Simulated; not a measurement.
# Cu2C2O6, PBE +U: a self-consistent calculation at fixed positions

Program: an electronic-structure code (development build), plane waves with its own PAW datasets. The cell is a known structure type with other elements put in, at an estimated volume. It was generated, and needn't be a real material.

## Input

Lengths are in Å, energies in eV and positions fractional. Keys for the starting density, mixing and convergence are left out.

```yaml
crystal:
  lattice:
    - [2.347071, 4.065244, 0.0]
    - [-2.347071, 4.065244, 0.0]
    - [-2.347071, 1.355078, 5.010831]
  atoms:
    - { symbol: Cu, position: [0.0, 0.0, 0.0], spin: 1.0 }
    - { symbol: Cu, position: [0.5, 0.0, 0.5], spin: -1.0 }
    - { symbol: C, position: [0.25, 0.5, 0.75] }
    - { symbol: C, position: [0.75, 0.5, 0.25] }
    - { symbol: O, position: [0.5297, 0.2203, 0.75] }
    - { symbol: O, position: [0.25, 0.7797, 0.75] }
    - { symbol: O, position: [0.9703, 0.5, 0.75] }
    - { symbol: O, position: [0.4703, 0.7797, 0.25] }
    - { symbol: O, position: [0.75, 0.2203, 0.25] }
    - { symbol: O, position: [0.0297, 0.5, 0.25] }
kpoints:
  mp_grid: { grid: [5, 5, 4], shift: [0.0, 0.0, 0.0] }
magnetization:
  spin_polarized: true
scf:
  occupations: { method: fermi_dirac }
hamiltonian:
  pseudopotentials: { kind: paw }
  xc: pbe
  hubbard:
    projectors: all-electron-ortho-atomic
    sites:
      - { species: Cu, l: d, u_eff: 6.56 }
      - { species: O, l: p, u_eff: 0.0 }
    v: [{ species: [Cu, O], l: [d, p], v: 0.87, r_cut: 2.538 }]
basis:
  ecutwfc: 420
```

## Result

- Free energy: -17149.7319 eV per cell, -1714.9732 eV per atom (its zero depends on the PAW datasets)
- Energy extrapolated to zero smearing: -17149.7315 eV per cell
- Valence electrons: 82
- k-points at the start of the run: 51
- Spin: collinear
- Total spin moment of the cell: about 0.0 μB

Electrons near each atom are the smooth valence density's integral over a sphere (radii in Å: Cu 1.40, C 1.06, O 0.95). The spheres may overlap, only waves up to 11 Å⁻¹ are summed, and the values aren't ionic charges. The spin moments are the program's own, from other spheres that don't overlap.

| Atom | Electrons | Spin moment, μB |
|---|---|---|
| Cu 1 | 18.48 | 0.70 |
| Cu 2 | 18.48 | -0.70 |
| C 3 | 5.63 | 0.00 |
| C 4 | 5.63 | 0.00 |
| O 5 | 5.91 | 0.04 |
| O 6 | 5.91 | -0.04 |
| O 7 | 5.92 | 0.00 |
| O 8 | 5.91 | 0.04 |
| O 9 | 5.91 | -0.04 |
| O 10 | 5.92 | 0.00 |

Long-wave Fourier components of the smooth valence density, as the integral over the cell of the density times exp(-iG·r), in electrons:

| h k l | d, Å | Re | Im |
|---|---|---|---|
| 1 1 0 | 3.924 | -0.02 | 0.00 |
| 1 0 0 | 3.924 | 0.02 | 0.00 |
| 1 0 -1 | 3.576 | 20.0 | 0.00 |
| 1 1 1 | 3.576 | 20.0 | 0.00 |
| 0 1 0 | 3.576 | 20.0 | 0.00 |
| 0 1 2 | 2.760 | 36.5 | 0.00 |
| 1 1 -1 | 2.760 | 36.6 | 0.00 |
| 1 0 1 | 2.760 | 36.6 | 0.00 |
| 0 0 2 | 2.505 | -0.14 | 0.00 |
| 1 0 -2 | 2.417 | -0.08 | 0.00 |
| 1 1 2 | 2.417 | 0.08 | 0.00 |
| 1 2 1 | 2.347 | 18.7 | 0.00 |
| 2 1 0 | 2.347 | 18.8 | 0.00 |
| 1 -1 -1 | 2.347 | 18.7 | 0.00 |

This state isn't known to be the ground state.
